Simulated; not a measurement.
# Li8Se16Ga7, a composed functional: a self-consistent calculation at fixed positions

Program: an electronic-structure code (development build), plane waves with its own PAW datasets. The cell is a crystal's, with a point defect. It was generated, and needn't be a real material.

## Input

Lengths are in Å, energies in eV and positions fractional. Keys for the starting density, mixing and convergence are left out.

```yaml
crystal:
  lattice:
    - [6.919265, -0.001123, -0.002603]
    - [-0.001354, 8.321242, -0.017035]
    - [-0.00498, -0.027031, 13.227089]
  atoms:
    - { symbol: Li, position: [0.4064, 0.877291, 0.060869] }
    - { symbol: Li, position: [0.404139, 0.881981, 0.563732] }
    - { symbol: Li, position: [0.587274, 0.124086, 0.313869] }
    - { symbol: Li, position: [0.587474, 0.123532, 0.806118] }
    - { symbol: Li, position: [0.080397, 0.381757, 0.309097] }
    - { symbol: Li, position: [0.088036, 0.381955, 0.810667] }
    - { symbol: Li, position: [0.908876, 0.62261, 0.050213] }
    - { symbol: Li, position: [0.910996, 0.623949, 0.563649] }
    - { symbol: Se, position: [0.896392, 0.633453, 0.254077] }
    - { symbol: Se, position: [0.898671, 0.627648, 0.759417] }
    - { symbol: Se, position: [0.080405, 0.367369, 0.000909] }
    - { symbol: Se, position: [0.104526, 0.367433, 0.506616] }
    - { symbol: Se, position: [0.596704, 0.132252, 0.004432] }
    - { symbol: Se, position: [0.594068, 0.133676, 0.509717] }
    - { symbol: Se, position: [0.399194, 0.873865, 0.249642] }
    - { symbol: Se, position: [0.410576, 0.861859, 0.750082] }
    - { symbol: Se, position: [0.070992, 0.87525, 0.497047] }
    - { symbol: Se, position: [0.076203, 0.884305, 0.991595] }
    - { symbol: Se, position: [0.929888, 0.114608, 0.237826] }
    - { symbol: Se, position: [0.935492, 0.110466, 0.745906] }
    - { symbol: Se, position: [0.439295, 0.383785, 0.246512] }
    - { symbol: Se, position: [0.435318, 0.375238, 0.746976] }
    - { symbol: Se, position: [0.568776, 0.623434, 0.490959] }
    - { symbol: Se, position: [0.572901, 0.621486, 0.988663] }
    - { symbol: Ga, position: [0.073955, 0.884666, 0.306681] }
    - { symbol: Ga, position: [0.06849, 0.874387, 0.816353] }
    - { symbol: Ga, position: [0.930695, 0.128947, 0.060958] }
    - { symbol: Ga, position: [0.914953, 0.125691, 0.565886] }
    - { symbol: Ga, position: [0.430783, 0.36894, 0.059656] }
    - { symbol: Ga, position: [0.408937, 0.37316, 0.562578] }
    - { symbol: Ga, position: [0.578013, 0.636341, 0.810921] }
kpoints:
  mp_grid: { grid: [3, 2, 2], shift: [0.5, 0.5, 0.0] }
magnetization:
  spin_polarized: false
scf:
  occupations: { method: fermi_dirac }
  lower_state_search: "off"
hamiltonian:
  pseudopotentials: { kind: paw }
  xc: { exchange: { rpbe: 0.85, b88: 0.15 }, correlation: pbe }
total_charge: -1
basis:
  ecutwfc: 420
```

## Result

- Free energy: -115800.8453 eV per cell, -3735.5111 eV per atom (its zero depends on the PAW datasets)
- Energy extrapolated to zero smearing: -115800.6864 eV per cell
- Valence electrons: 372
- k-points at the start of the run: 6
- Spin: not polarised

Electrons near each atom are the smooth valence density's integral over a sphere (radii in Å: Li 1.40, Se 1.40, Ga 1.40). The spheres may overlap, only waves up to 11 Å⁻¹ are summed, and the values aren't ionic charges.

| Atom | Electrons |
|---|---|
| Li 1 | 2.80 |
| Li 2 | 2.83 |
| Li 3 | 2.73 |
| Li 4 | 2.77 |
| Li 5 | 2.69 |
| Li 6 | 2.77 |
| Li 7 | 2.78 |
| Li 8 | 2.75 |
| Se 9 | 14.89 |
| Se 10 | 15.17 |
| Se 11 | 15.13 |
| Se 12 | 15.19 |
| Se 13 | 15.14 |
| Se 14 | 15.15 |
| Se 15 | 14.97 |
| Se 16 | 15.13 |
| Se 17 | 15.09 |
| Se 18 | 15.16 |
| Se 19 | 15.18 |
| Se 20 | 15.16 |
| Se 21 | 14.93 |
| Se 22 | 15.13 |
| Se 23 | 14.91 |
| Se 24 | 15.14 |
| Ga 25 | 12.13 |
| Ga 26 | 12.16 |
| Ga 27 | 12.19 |
| Ga 28 | 12.11 |
| Ga 29 | 12.01 |
| Ga 30 | 12.21 |
| Ga 31 | 12.24 |

Long-wave Fourier components of the smooth valence density, as its integral over the cell times exp(-iG·r), in electrons:

| h k l | d, Å | Re | Im |
|---|---|---|---|
| 0 0 1 | 13.227 | 7.01 | 14.1 |
| 0 1 0 | 8.321 | 10.7 | -8.05 |
| 0 1 -1 | 7.056 | 6.28 | 10.7 |
| 0 1 1 | 7.030 | -10.2 | -5.32 |
| 1 0 0 | 6.919 | 9.94 | -3.17 |
| 0 0 2 | 6.614 | 7.76 | -8.49 |
| 1 0 -1 | 6.133 | 4.27 | 13.9 |
| 1 0 1 | 6.129 | -6.11 | -4.36 |
| 1 -1 0 | 5.321 | 46.9 | -5.01 |
| 1 1 0 | 5.319 | 51.6 | 7.99 |
| 0 1 -2 | 5.188 | 34.1 | -37.4 |
| 0 1 2 | 5.167 | -48.0 | -36.1 |
| 1 1 -1 | 4.941 | -4.81 | -8.89 |
| 1 -1 1 | 4.940 | -3.14 | 8.71 |

This state isn't known to be the ground state.
